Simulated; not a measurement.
# YbS2Na, PBE +U: a self-consistent calculation at fixed positions

Program: an electronic-structure code (development build), plane waves with its own PAW datasets. The cell is strained, with displaced atoms. It was generated, and needn't be a real material.

## Input

Lengths are in Å, energies in eV and positions fractional. Keys for the starting density, mixing and convergence are left out.

```yaml
crystal:
  lattice:
    - [3.952873, 0.025488, -0.109987]
    - [-1.954363, 3.515843, 0.018377]
    - [-2.154551, 1.092152, 6.436523]
  atoms:
    - { symbol: Yb, position: [0.968194, 0.011852, 0.985053], spin: 1.0 }
    - { symbol: S, position: [0.234056, 0.733364, 0.781954] }
    - { symbol: S, position: [0.735048, 0.238039, 0.242716] }
    - { symbol: Na, position: [0.502676, 0.489922, 0.520405] }
kpoints:
  mp_grid: { grid: [5, 5, 3], shift: [0.0, 0.0, 0.0] }
magnetization:
  spin_polarized: true
scf:
  occupations: { method: fermi_dirac }
hamiltonian:
  pseudopotentials: { kind: paw }
  xc: pbe
  hubbard:
    projectors: all-electron-ortho-atomic
    sites: [{ species: Yb, l: f, u: 7.53, j: 0.79 }]
basis:
  ecutwfc: 420
```

## Result

- Free energy: -17090.8059 eV per cell, -4272.7015 eV per atom (its zero depends on the PAW datasets)
- Energy extrapolated to zero smearing: -17090.7884 eV per cell
- Valence electrons: 45
- k-points at the start of the run: 38
- Spin: collinear
- Total spin moment of the cell: about 0.9 μB

Electrons near each atom are the smooth valence density's integral over a sphere (radii in Å: Yb 1.40, S 1.32, Na 1.40). The spheres may overlap, only waves up to 11 Å⁻¹ are summed, and the values aren't ionic charges. The spin moments are the program's own, from other spheres that don't overlap.

| Atom | Electrons | Spin moment, μB |
|---|---|---|
| Yb 1 | 21.88 | 0.86 |
| S 2 | 5.46 | 0.02 |
| S 3 | 5.32 | 0.04 |
| Na 4 | 8.29 | 0.00 |

Eigenvalues of the Hubbard occupation matrices (spin up; spin down):

- Yb 1 4f: 1.00 1.00 1.00 1.00 1.00 1.00 1.00; 0.15 1.00 1.00 1.00 1.00 1.00 1.00

Long-wave Fourier components of the smooth valence density, as its integral over the cell times exp(-iG·r), in electrons:

| h k l | d, Å | Re | Im |
|---|---|---|---|
| 0 0 1 | 6.385 | 14.5 | 2.89 |
| 0 1 0 | 3.482 | 10.4 | -1.74 |
| 1 -1 -1 | 3.397 | 9.38 | 2.75 |
| 1 0 0 | 3.372 | 10.0 | 3.53 |
| 1 0 -1 | 3.321 | 17.8 | 1.49 |
| 0 1 1 | 3.288 | 17.8 | -0.20 |
| 0 0 2 | 3.192 | 17.5 | 2.33 |
| 1 -1 0 | 3.188 | 17.0 | 3.98 |
| 0 1 -1 | 2.869 | 26.9 | -0.60 |
| 1 -1 -2 | 2.840 | 26.7 | 3.25 |
| 1 0 1 | 2.729 | 25.4 | 3.60 |
| 1 0 -2 | 2.649 | 7.85 | -1.57 |
| 0 1 2 | 2.568 | 7.56 | 2.89 |
| 1 -1 1 | 2.507 | 6.92 | 6.51 |

This state isn't known to be the ground state.
